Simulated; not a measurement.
# Be6Si2, a composed functional: a self-consistent calculation at fixed positions

Program: an electronic-structure code (development build), plane waves with its own PAW datasets. The cell is a known structure type with other elements put in, then strained and with its atoms displaced. It was generated, and needn't be a real material.

## Input

Lengths are in Å, energies in eV and positions fractional. Keys for the starting density, mixing and convergence are left out.

```yaml
crystal:
  lattice:
    - [4.305613, -0.01065, -0.003328]
    - [-0.01065, 4.279588, 0.030314]
    - [-0.003328, 0.030314, 4.331167]
  atoms:
    - { symbol: Be, position: [0.3638, 0.058152, 0.546518] }
    - { symbol: Be, position: [0.455911, 0.758336, 0.968644] }
    - { symbol: Be, position: [0.710592, 0.970475, 0.574181] }
    - { symbol: Be, position: [0.49883, 0.237626, 0.965269] }
    - { symbol: Be, position: [0.010921, 0.465513, 0.77856] }
    - { symbol: Be, position: [0.01127, 0.509795, 0.231437] }
    - { symbol: Si, position: [0.997025, 0.010268, 0.972384] }
    - { symbol: Si, position: [0.463426, 0.461001, 0.547634] }
kpoints:
  mp_grid: { grid: [3, 3, 3], shift: [0, 0, 0] }
magnetization:
  spin_polarized: false
scf:
  occupations: { method: fermi_dirac }
hamiltonian:
  pseudopotentials: { kind: paw }
  xc:
    exchange: pbe
    correlation: pbe
    exx: { coeff: 0.383, omega: 0.241 }
basis:
  ecutwfc: 420
```

## Result

The hybrid ran on the mesh above. Its free energy and density were then corrected to a 4×4×4 mesh, by adding the change that a PBE run showed between the two meshes.

- Free energy: -1823.4552 eV per cell, -227.9319 eV per atom (its zero depends on the PAW datasets)
- Valence electrons: 20
- k-points at the start of the run: 14
- Spin: not polarised

Electrons near each atom are the smooth valence density's integral over a sphere (radii in Å: Be 1.31, Si 1.40). The spheres may overlap, only waves up to 11 Å⁻¹ are summed, and the values aren't ionic charges.

| Atom | Electrons |
|---|---|
| Be 1 | 2.89 |
| Be 2 | 2.28 |
| Be 3 | 2.54 |
| Be 4 | 2.50 |
| Be 5 | 2.39 |
| Be 6 | 2.01 |
| Si 7 | 3.79 |
| Si 8 | 4.06 |

Long-wave Fourier components of the smooth valence density, as its integral over the cell times exp(-iG·r), in electrons:

| h k l | d, Å | Re | Im |
|---|---|---|---|
| 0 0 1 | 4.331 | 0.47 | 2.50 |
| 1 0 0 | 4.306 | -1.05 | -0.74 |
| 0 1 0 | 4.279 | 0.22 | -1.12 |
| 0 1 1 | 3.066 | 1.31 | 0.75 |
| 1 0 -1 | 3.056 | 1.88 | 0.68 |
| 1 0 1 | 3.051 | 1.87 | -0.70 |
| 1 -1 0 | 3.043 | 0.47 | 0.27 |
| 1 1 0 | 3.028 | 0.03 | 0.86 |
| 0 1 -1 | 3.023 | 0.55 | -0.07 |
| 1 -1 -1 | 2.503 | 0.11 | -0.07 |
| 1 1 1 | 2.492 | 0.40 | -0.45 |
| 1 -1 1 | 2.477 | -0.18 | 0.28 |
| 1 1 -1 | 2.471 | 0.63 | -0.49 |
| 0 0 2 | 2.165 | 0.49 | -0.10 |

This state isn't known to be the ground state.
